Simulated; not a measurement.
# SSi2Au2, PBE0: a self-consistent calculation at fixed positions

Program: an electronic-structure code (development build), plane waves with its own PAW datasets. The cell is a known structure type with other elements put in, then strained and with its atoms displaced. It was generated, and needn't be a real material.

## Input

Lengths are in Å, energies in eV and positions fractional. Keys for the starting density, mixing and convergence are left out.

```yaml
crystal:
  lattice:
    - [0.008429, 4.240838, -0.044713]
    - [4.172591, 0.008429, 0.05692]
    - [2.023707, 2.177109, -5.013062]
  atoms:
    - { symbol: S, position: [0.985198, 0.958317, 0.018777] }
    - { symbol: Si, position: [0.366821, 0.397142, 0.213216] }
    - { symbol: Si, position: [0.630229, 0.642488, 0.756911] }
    - { symbol: Au, position: [0.745074, 0.292096, 0.490969] }
    - { symbol: Au, position: [0.254106, 0.743991, 0.498924] }
kpoints:
  mp_grid: { grid: [3, 3, 3], shift: [0, 0, 0] }
magnetization:
  spin_polarized: false
scf:
  occupations: { method: fermi_dirac }
hamiltonian:
  pseudopotentials: { kind: paw }
  xc: pbe0
basis:
  ecutwfc: 420
```

## Result

The hybrid ran on the mesh above. Its free energy and density were then corrected to a 5×5×4 mesh, by adding the change that a PBE run showed between the two meshes.

- Free energy: -28471.8692 eV per cell, -5694.3738 eV per atom (its zero depends on the PAW datasets)
- Valence electrons: 52
- k-points at the start of the run: 14
- Spin: not polarised

Electrons near each atom are the smooth valence density's integral over a sphere (radii in Å: S 1.32, Si 1.40, Au 1.40). The spheres may overlap, only waves up to 11 Å⁻¹ are summed, and the values aren't ionic charges.

| Atom | Electrons |
|---|---|
| S 1 | 5.05 |
| Si 2 | 3.41 |
| Si 3 | 3.56 |
| Au 4 | 18.07 |
| Au 5 | 18.06 |

Long-wave Fourier components of the smooth valence density, as its integral over the cell times exp(-iG·r), in electrons:

| h k l | d, Å | Re | Im |
|---|---|---|---|
| 0 0 1 | 5.017 | -26.3 | -1.42 |
| 1 0 1 | 3.936 | 2.27 | -0.36 |
| 0 1 0 | 3.889 | -3.17 | 1.74 |
| 1 0 0 | 3.877 | 0.50 | 0.32 |
| 0 1 1 | 3.816 | 4.38 | 0.30 |
| 1 1 1 | 2.980 | -18.6 | 2.40 |
| 1 -1 0 | 2.967 | -18.2 | -2.80 |
| 1 0 2 | 2.653 | 0.95 | -0.30 |
| 0 1 -1 | 2.644 | 6.11 | 0.12 |
| 1 0 -1 | 2.599 | 2.64 | 0.37 |
| 1 -1 1 | 2.593 | 21.7 | 2.41 |
| 0 1 2 | 2.576 | 0.35 | 0.20 |
| 1 1 0 | 2.567 | 21.5 | -1.53 |
| 1 1 2 | 2.557 | 22.0 | -0.70 |

This state isn't known to be the ground state.
